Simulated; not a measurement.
# LaAs, r2SCAN: a self-consistent calculation at fixed positions

Program: an electronic-structure code (development build), plane waves with its own PAW datasets. The cell is a known structure type with other elements put in, then strained and with its atoms displaced. It was generated, and needn't be a real material.

## Input

Lengths are in Å, energies in eV and positions fractional. Keys for the starting density, mixing and convergence are left out.

```yaml
crystal:
  lattice:
    - [-0.04288, 2.978787, 2.933975]
    - [3.057215, -0.058492, 2.949587]
    - [3.026521, 2.963704, -0.027797]
  atoms:
    - { symbol: La, position: [0.052581, 0.04619, 0.933767] }
    - { symbol: As, position: [0.463119, 0.52277, 0.443365] }
kpoints:
  mp_grid: { grid: [5, 5, 5], shift: [0.0, 0.0, 0.0] }
magnetization:
  spin_polarized: false
scf:
  occupations: { method: fermi_dirac, width: 0.0417 }
  lower_state_search: "off"
hamiltonian:
  pseudopotentials: { kind: paw }
  xc: r2scan
basis:
  ecutwfc: 500
```

## Result

- Free energy: -11132.3082 eV per cell, -5566.1541 eV per atom (its zero depends on the PAW datasets)
- Energy extrapolated to zero smearing: -11132.3082 eV per cell
- Valence electrons: 26
- k-points at the start of the run: 63
- Spin: not polarised

Electrons near each atom are the smooth valence density's integral over a sphere (radii in Å: La 1.40, As 1.40). The spheres may overlap, only waves up to 11 Å⁻¹ are summed, and the values aren't ionic charges.

| Atom | Electrons |
|---|---|
| La 1 | 8.29 |
| As 2 | 14.40 |

Long-wave Fourier components of the smooth valence density, as its integral over the cell times exp(-iG·r), in electrons:

| h k l | d, Å | Re | Im |
|---|---|---|---|
| 0 1 0 | 3.510 | -6.24 | 0.14 |
| 1 0 0 | 3.485 | -6.12 | -4.22 |
| 0 0 1 | 3.464 | -5.87 | -1.86 |
| 1 1 1 | 3.421 | -5.17 | -5.78 |
| 0 1 1 | 3.063 | 14.2 | 2.71 |
| 1 0 1 | 3.000 | 12.4 | 6.02 |
| 1 1 0 | 2.955 | 13.1 | -1.29 |
| 1 -1 0 | 2.170 | 9.06 | 2.75 |
| 1 0 -1 | 2.131 | 8.80 | -2.12 |
| 1 2 1 | 2.122 | 8.73 | 1.42 |
| 0 1 -1 | 2.121 | 7.91 | -4.69 |
| 1 1 2 | 2.117 | 6.95 | 5.77 |
| 2 1 1 | 2.090 | 7.21 | 3.79 |
| 0 2 1 | 1.850 | -5.49 | -0.63 |

This state isn't known to be the ground state.
